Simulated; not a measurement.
# Si2ThOs2, r2SCAN with spin-orbit coupling: a self-consistent calculation at fixed positions

Program: an electronic-structure code (development build), plane waves with its own PAW datasets. The cell is strained, with displaced atoms. It was generated, and needn't be a real material.

## Input

Lengths are in Å, energies in eV and positions fractional. Keys for the starting density, mixing and convergence are left out.

```yaml
crystal:
  lattice:
    - [0.119851, 4.343715, -0.102583]
    - [4.337287, 0.119851, -0.060009]
    - [2.298823, 2.351879, -5.009831]
  atoms:
    - { symbol: Si, position: [0.378518, 0.381413, 0.251538] }
    - { symbol: Si, position: [0.632118, 0.626942, 0.755207] }
    - { symbol: Th, position: [0.991247, 0.003712, 0.008883] }
    - { symbol: Os, position: [0.748176, 0.243469, 0.503721], spin: 2, spin_axis: [0.38359, 0.39245, -0.83597] }
    - { symbol: Os, position: [0.262314, 0.75578, 0.49674], spin: 2, spin_axis: [0.38359, 0.39245, -0.83597] }
kpoints:
  mp_grid: { grid: [5, 5, 4], shift: [0.0, 0.5, 0.5] }
magnetization:
  noncollinear: true
  spin_orbit: true
scf:
  occupations: { method: fermi_dirac }
hamiltonian:
  pseudopotentials: { kind: paw_fr }
  xc: r2scan
basis:
  ecutwfc: 500
```

## Result

- Free energy: -37240.5801 eV per cell, -7448.1160 eV per atom (its zero depends on the PAW datasets)
- Energy extrapolated to zero smearing: -37240.5376 eV per cell
- Valence electrons: 52
- k-points at the start of the run: 100
- Spin: spinor wavefunctions, with every site's spin moment under 0.01 μB

Electrons near each atom are the smooth valence density's integral over a sphere (radii in Å: Si 1.40, Th 1.40, Os 1.40). The spheres may overlap, only waves up to 11 Å⁻¹ are summed, and the values aren't ionic charges.

| Atom | Electrons |
|---|---|
| Si 1 | 3.83 |
| Si 2 | 3.79 |
| Th 3 | 8.45 |
| Os 4 | 14.95 |
| Os 5 | 14.95 |

Long-wave Fourier components of the smooth valence density, as its integral over the cell times exp(-iG·r), in electrons:

| h k l | d, Å | Re | Im |
|---|---|---|---|
| 0 0 1 | 4.923 | -18.2 | -0.40 |
| 1 0 1 | 4.038 | 3.77 | 0.14 |
| 0 1 1 | 4.003 | 2.88 | -0.36 |
| 0 1 0 | 3.927 | 4.07 | -0.07 |
| 1 0 0 | 3.901 | 2.19 | 0.46 |
| 1 1 1 | 3.151 | -12.5 | 0.30 |
| 1 -1 0 | 2.984 | -12.3 | 0.94 |
| 1 1 2 | 2.720 | 19.4 | -0.78 |
| 1 0 2 | 2.678 | 3.89 | -0.24 |
| 0 1 2 | 2.649 | 3.67 | -0.45 |
| 1 1 0 | 2.592 | 17.9 | -0.38 |
| 0 1 -1 | 2.584 | 2.54 | 0.07 |
| 1 -1 1 | 2.568 | 17.7 | -0.51 |
| 1 0 -1 | 2.560 | 4.37 | 0.25 |

This state isn't known to be the ground state.
